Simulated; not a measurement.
# HfB2H2, a composed functional: a self-consistent calculation at fixed positions

Program: an electronic-structure code (development build), plane waves with its own PAW datasets. The cell is a stack of two films. It was generated, and needn't be a real material.

## Input

Lengths are in Å, energies in eV and positions fractional. Keys for the starting density, mixing and convergence are left out.

```yaml
crystal:
  lattice:
    - [3.405727, -0.041639, -0.075996]
    - [-0.038168, 3.289861, -0.056038]
    - [-0.108133, -0.086985, 4.86287]
  atoms:
    - { symbol: Hf, position: [0.92933, 0.42185, 0.117242] }
    - { symbol: B, position: [0.423211, 0.379706, 0.486692] }
    - { symbol: B, position: [0.461785, 0.869769, 0.297366] }
    - { symbol: H, position: [0.262266, 0.016426, 0.80989] }
    - { symbol: H, position: [0.907989, 0.505926, 0.809153] }
kpoints:
  mp_grid: { grid: [5, 6, 4], shift: [0.5, 0.0, 0.0] }
magnetization:
  spin_polarized: false
scf:
  occupations: { method: fermi_dirac, width: 0.0806 }
  lower_state_search: "off"
hamiltonian:
  pseudopotentials: { kind: paw }
  xc: { exchange: { rpbe: 0.88, slater: 0.12 }, correlation: pbe }
basis:
  ecutwfc: 420
```

## Result

- Free energy: -16031.7094 eV per cell, -3206.3419 eV per atom (its zero depends on the PAW datasets)
- Energy extrapolated to zero smearing: -16031.6957 eV per cell
- Valence electrons: 34
- k-points at the start of the run: 62
- Spin: not polarised

Electrons near each atom are the smooth valence density's integral over a sphere (radii in Å: Hf 1.40, B 1.15, H 0.66). The spheres may overlap, only waves up to 11 Å⁻¹ are summed, and the values aren't ionic charges.

| Atom | Electrons |
|---|---|
| Hf 1 | 24.29 |
| B 2 | 2.52 |
| B 3 | 2.86 |
| H 4 | 0.51 |
| H 5 | 0.81 |

Long-wave Fourier components of the smooth valence density, as its integral over the cell times exp(-iG·r), in electrons:

| h k l | d, Å | Re | Im |
|---|---|---|---|
| 0 0 1 | 4.857 | 13.9 | -15.4 |
| 1 0 0 | 3.402 | 14.6 | 6.69 |
| 0 1 0 | 3.288 | -16.3 | -8.47 |
| 1 0 -1 | 2.848 | 8.08 | 14.2 |
| 0 1 -1 | 2.769 | -5.85 | -14.2 |
| 1 0 1 | 2.729 | 16.9 | -2.52 |
| 0 1 1 | 2.679 | -14.4 | 3.62 |
| 0 0 2 | 2.429 | 0.51 | -13.2 |
| 1 -1 0 | 2.394 | -15.0 | 0.13 |
| 1 1 0 | 2.335 | -9.29 | -12.3 |
| 1 1 -1 | 2.152 | 0.71 | -13.5 |
| 1 -1 -1 | 2.152 | -11.8 | -8.63 |
| 1 -1 1 | 2.143 | -8.84 | 9.02 |
| 1 1 1 | 2.060 | -12.4 | -3.48 |

This state isn't known to be the ground state.
